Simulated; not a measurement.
# Ge2ThRu2, PBE with spin-orbit coupling: a self-consistent calculation at fixed positions

Program: an electronic-structure code (development build), plane waves with its own PAW datasets. The cell is strained, with displaced atoms. It was generated, and needn't be a real material.

## Input

Lengths are in Å, energies in eV and positions fractional. Keys for the starting density, mixing and convergence are left out.

```yaml
crystal:
  lattice:
    - [0.014011, 4.342173, -0.017043]
    - [4.302045, 0.014011, 0.063666]
    - [2.083806, 2.197961, -4.988631]
  atoms:
    - { symbol: Ge, position: [0.369427, 0.301188, 0.232086] }
    - { symbol: Ge, position: [0.64137, 0.633658, 0.72878] }
    - { symbol: Th, position: [0.051515, 0.017034, 0.005851] }
    - { symbol: Ru, position: [0.734809, 0.290289, 0.484847], spin: 2, spin_axis: [0.35706, 0.37662, -0.85479] }
    - { symbol: Ru, position: [0.270914, 0.697301, 0.496728], spin: 2, spin_axis: [0.35706, 0.37662, -0.85479] }
kpoints:
  mp_grid: { grid: [5, 5, 4], shift: [0.5, 0.0, 0.0] }
magnetization:
  noncollinear: true
  spin_orbit: true
scf:
  occupations: { method: fermi_dirac, width: 0.0256 }
hamiltonian:
  pseudopotentials: { kind: paw_fr }
  xc: pbe
basis:
  ecutwfc: 420
```

## Result

- Free energy: -33659.8327 eV per cell, -6731.9665 eV per atom (its zero depends on the PAW datasets)
- Energy extrapolated to zero smearing: -33659.8290 eV per cell
- Valence electrons: 72
- k-points at the start of the run: 100
- Spin: spinor wavefunctions, with every site's spin moment under 0.01 μB

Electrons near each atom are the smooth valence density's integral over a sphere (radii in Å: Ge 1.40, Th 1.40, Ru 1.40). The spheres may overlap, only waves up to 11 Å⁻¹ are summed, and the values aren't ionic charges.

| Atom | Electrons |
|---|---|
| Ge 1 | 13.40 |
| Ge 2 | 13.45 |
| Th 3 | 8.53 |
| Ru 4 | 15.33 |
| Ru 5 | 15.33 |

Long-wave Fourier components of the smooth valence density, as the integral over the cell of the density times exp(-iG·r), in electrons:

| h k l | d, Å | Re | Im |
|---|---|---|---|
| 0 0 1 | 5.010 | -19.0 | -1.86 |
| 1 0 1 | 3.996 | -7.29 | -3.53 |
| 0 1 0 | 3.995 | -11.8 | -3.23 |
| 1 0 0 | 3.972 | -11.6 | -1.43 |
| 0 1 1 | 3.910 | -6.16 | -6.41 |
| 1 1 1 | 3.066 | 1.77 | 2.07 |
| 1 -1 0 | 3.045 | 4.43 | -4.39 |
| 0 1 -1 | 2.677 | 24.2 | 0.94 |
| 1 0 2 | 2.658 | 11.2 | 1.12 |
| 1 0 -1 | 2.637 | 17.4 | -3.03 |
| 1 -1 1 | 2.634 | 14.4 | -0.28 |
| 1 1 0 | 2.633 | 13.5 | -1.82 |
| 0 1 2 | 2.601 | 7.33 | 2.95 |
| 1 1 2 | 2.597 | 23.6 | 3.12 |

This state isn't known to be the ground state.
